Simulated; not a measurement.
# Pt4Na2, a composed functional: a self-consistent calculation at fixed positions

Program: an electronic-structure code (development build), plane waves with its own PAW datasets. The cell matches entry 2020042 of the Crystallography Open Database, at 0.993 times its volume per atom.

## Input

Lengths are in Å, energies in eV and positions fractional. Keys for the starting density, mixing and convergence are left out.

```yaml
crystal:
  lattice:
    - [0.0, 3.732539, 3.732539]
    - [3.732539, 0.0, 3.732539]
    - [3.732539, 3.732539, 0.0]
  atoms:
    - { symbol: Pt, position: [0.5, 0.5, 0.5] }
    - { symbol: Pt, position: [0.0, 0.5, 0.5] }
    - { symbol: Pt, position: [0.5, 0.5, 0.0] }
    - { symbol: Pt, position: [0.5, 0.0, 0.5] }
    - { symbol: Na, position: [0.125, 0.125, 0.125] }
    - { symbol: Na, position: [0.875, 0.875, 0.875] }
kpoints:
  mp_grid: { grid: [4, 4, 4], shift: [0.0, 0.0, 0.0] }
magnetization:
  spin_polarized: false
scf:
  occupations: { method: fermi_dirac, width: 0.0545 }
  lower_state_search: "off"
hamiltonian:
  pseudopotentials: { kind: paw }
  xc:
    exchange: { pbe: { weight: 1.0, kappa: 1.114, mu: 0.1814 } }
    correlation: lyp
basis:
  ecutwfc: 420
```

## Result

- Free energy: -52785.4275 eV per cell, -8797.5712 eV per atom (its zero depends on the PAW datasets)
- Energy extrapolated to zero smearing: -52785.4088 eV per cell
- Valence electrons: 90
- k-points at the start of the run: 8
- Spin: not polarised

Electrons near each atom are the smooth valence density's integral over a sphere (radii in Å: Pt 1.40, Na 1.40). The spheres may overlap, only waves up to 11 Å⁻¹ are summed, and the values aren't ionic charges.

| Atom | Electrons |
|---|---|
| Pt 1 | 17.14 |
| Pt 2 | 17.14 |
| Pt 3 | 17.14 |
| Pt 4 | 17.14 |
| Na 5 | 8.41 |
| Na 6 | 8.41 |

Long-wave Fourier components of the smooth valence density, as its integral over the cell times exp(-iG·r), in electrons:

| h k l | d, Å | Re | Im |
|---|---|---|---|
| 0 1 0 | 4.310 | -17.1 | 0.00 |
| 1 0 0 | 4.310 | -17.1 | 0.00 |
| 0 0 1 | 4.310 | -17.1 | 0.00 |
| 1 1 1 | 4.310 | 17.1 | 0.00 |
| 0 1 -1 | 2.639 | 12.4 | 0.00 |
| 1 0 -1 | 2.639 | 12.4 | 0.00 |
| 1 -1 0 | 2.639 | 12.4 | 0.00 |
| 1 2 1 | 2.639 | -12.4 | 0.00 |
| 2 1 1 | 2.639 | -12.4 | 0.00 |
| 1 1 2 | 2.639 | -12.4 | 0.00 |
| 0 2 1 | 2.251 | -23.6 | 0.00 |
| 1 2 0 | 2.251 | -23.6 | 0.00 |
| 2 0 1 | 2.251 | -23.6 | 0.00 |
| 2 1 0 | 2.251 | -23.6 | 0.00 |

This state isn't known to be the ground state.
